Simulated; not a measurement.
# Br2H8B2, PBE with spin-orbit coupling: a self-consistent calculation at fixed positions

Program: an electronic-structure code (development build), plane waves with its own PAW datasets. The cell is a known structure type with other elements put in, at an estimated volume. It was generated, and needn't be a real material.

## Input

Lengths are in Å, energies in eV and positions fractional. Keys for the starting density, mixing and convergence are left out.

```yaml
crystal:
  lattice:
    - [4.524796, 0.0, 0.0]
    - [0.0, 4.524796, 0.0]
    - [0.0, 0.0, 6.347911]
  atoms:
    - { symbol: Br, position: [0.75, 0.25, 0.25] }
    - { symbol: Br, position: [0.25, 0.75, 0.75] }
    - { symbol: H, position: [0.25, 0.54, 0.144] }
    - { symbol: H, position: [0.96, 0.25, 0.644] }
    - { symbol: H, position: [0.25, 0.96, 0.144] }
    - { symbol: H, position: [0.54, 0.25, 0.644] }
    - { symbol: H, position: [0.75, 0.46, 0.856] }
    - { symbol: H, position: [0.46, 0.75, 0.356] }
    - { symbol: H, position: [0.75, 0.04, 0.856] }
    - { symbol: H, position: [0.04, 0.75, 0.356] }
    - { symbol: B, position: [0.75, 0.25, 0.75] }
    - { symbol: B, position: [0.25, 0.75, 0.25] }
kpoints:
  mp_grid: { grid: [4, 4, 3], shift: [0.5, 0.5, 0.5] }
magnetization:
  noncollinear: true
  spin_orbit: true
scf:
  occupations: { method: fermi_dirac }
hamiltonian:
  pseudopotentials: { kind: paw_fr }
  xc: pbe
basis:
  ecutwfc: 420
```

## Result

- Free energy: -5999.2784 eV per cell, -499.9399 eV per atom (its zero depends on the PAW datasets)
- Energy extrapolated to zero smearing: -5999.1621 eV per cell
- Valence electrons: 28
- k-points at the start of the run: 6
- Spin: spinor wavefunctions, with every site's spin moment under 0.01 μB

Electrons near each atom are the smooth valence density's integral over a sphere (radii in Å: Br 1.40, H 0.66, B 1.15). The spheres may overlap, only waves up to 11 Å⁻¹ are summed, and the values aren't ionic charges.

| Atom | Electrons |
|---|---|
| Br 1 | 5.69 |
| Br 2 | 5.69 |
| H 3 | 0.77 |
| H 4 | 0.77 |
| H 5 | 0.77 |
| H 6 | 0.77 |
| H 7 | 0.77 |
| H 8 | 0.77 |
| H 9 | 0.77 |
| H 10 | 0.77 |
| B 11 | 3.71 |
| B 12 | 3.71 |

Long-wave Fourier components of the smooth valence density, as its integral over the cell times exp(-iG·r), in electrons:

| h k l | d, Å | Re | Im |
|---|---|---|---|
| 0 1 1 | 3.685 | -0.80 | 0.00 |
| 0 1 -1 | 3.685 | 0.80 | 0.00 |
| 1 0 1 | 3.685 | 0.80 | 0.00 |
| 1 0 -1 | 3.685 | -0.80 | 0.00 |
| 1 1 0 | 3.200 | 10.8 | 0.00 |
| 1 -1 0 | 3.200 | -10.8 | 0.00 |
| 0 0 2 | 3.174 | -10.6 | 0.00 |
| 0 1 2 | 2.598 | -1.69 | 0.00 |
| 0 1 -2 | 2.598 | 1.69 | 0.00 |
| 1 0 2 | 2.598 | -1.69 | 0.00 |
| 1 0 -2 | 2.598 | 1.69 | 0.00 |
| 0 2 0 | 2.262 | -4.46 | 0.00 |
| 2 0 0 | 2.262 | -4.46 | 0.00 |
| 1 1 2 | 2.253 | -4.43 | 0.00 |

This state isn't known to be the ground state.
